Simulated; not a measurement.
# C2BOH5Cl2, a composed functional: a self-consistent calculation at fixed positions

Program: an electronic-structure code (development build), plane waves with its own PAW datasets. The system is an isolated atom, molecule or cluster in a periodic box.

## Input

Lengths are in Å, energies in eV and positions fractional. Keys for the starting density, mixing and convergence are left out.

```yaml
crystal:
  lattice:
    - [14.508518, 0.0, 0.0]
    - [0.0, 12.56542, 0.0]
    - [0.0, 0.0, 12.402346]
  atoms:
    - { symbol: C, position: [0.382968365, 0.535220083, 0.544981062] }
    - { symbol: C, position: [0.483628818, 0.555096663, 0.502841184] }
    - { symbol: B, position: [0.540297607, 0.450614315, 0.49316506] }
    - { symbol: O, position: [0.627944671, 0.450674519, 0.427377907] }
    - { symbol: H, position: [0.348788219, 0.603234717, 0.551895642] }
    - { symbol: Cl, position: [0.322030103, 0.442932148, 0.459435821] }
    - { symbol: H, position: [0.387335347, 0.500736749, 0.62328262] }
    - { symbol: Cl, position: [0.480560838, 0.628171657, 0.37671738] }
    - { symbol: H, position: [0.51844556, 0.604603496, 0.566432888] }
    - { symbol: H, position: [0.509312399, 0.371828343, 0.530521528] }
    - { symbol: H, position: [0.677969897, 0.472974548, 0.488027696] }
kpoints:
  mp_grid: { grid: [1, 1, 1], shift: [0, 0, 0] }
magnetization:
  spin_polarized: false
scf:
  occupations: { method: fixed }
hamiltonian:
  pseudopotentials: { kind: paw }
  xc:
    exchange: pbe
    correlation: pbe
    exx: { coeff: 0.432, omega: 0.193 }
basis:
  ecutwfc: 420
```

## Result

- Free energy: -3466.6094 eV per cell, -315.1463 eV per atom (its zero depends on the PAW datasets)
- Valence electrons: 36
- k-points at the start of the run: 1
- Spin: not polarised

Electrons near each atom are the smooth valence density's integral over a sphere (radii in Å: C 1.06, B 1.15, O 0.95, H 0.66, Cl 1.28). The spheres may overlap, only waves up to 11 Å⁻¹ are summed, and the values aren't ionic charges.

| Atom | Electrons |
|---|---|
| C 1 | 4.57 |
| C 2 | 4.41 |
| B 3 | 3.57 |
| O 4 | 5.81 |
| H 5 | 1.02 |
| Cl 6 | 6.34 |
| H 7 | 0.92 |
| Cl 8 | 6.32 |
| H 9 | 0.83 |
| H 10 | 0.81 |
| H 11 | 0.80 |

Long-wave Fourier components of the smooth valence density, as its integral over the cell times exp(-iG·r), in electrons:

| h k l | d, Å | Re | Im |
|---|---|---|---|
| 1 0 0 | 14.508 | -27.1 | -5.39 |
| 0 1 0 | 12.565 | -30.8 | 2.21 |
| 0 0 1 | 12.402 | -31.4 | -6.84 |
| 1 1 0 | 9.498 | 24.0 | 0.93 |
| 1 -1 0 | 9.498 | 21.5 | 8.20 |
| 1 0 1 | 9.427 | 24.6 | 10.2 |
| 1 0 -1 | 9.427 | 22.0 | -0.45 |
| 0 1 1 | 8.827 | 28.5 | 4.20 |
| 0 1 -1 | 8.827 | 25.7 | -6.09 |
| 1 1 1 | 7.541 | -24.2 | -5.90 |
| 1 1 -1 | 7.541 | -17.4 | 2.16 |
| 1 -1 1 | 7.541 | -18.3 | -10.0 |
| 1 -1 -1 | 7.541 | -19.4 | -2.89 |
| 2 0 0 | 7.254 | 9.19 | 4.45 |

This state isn't known to be the ground state.
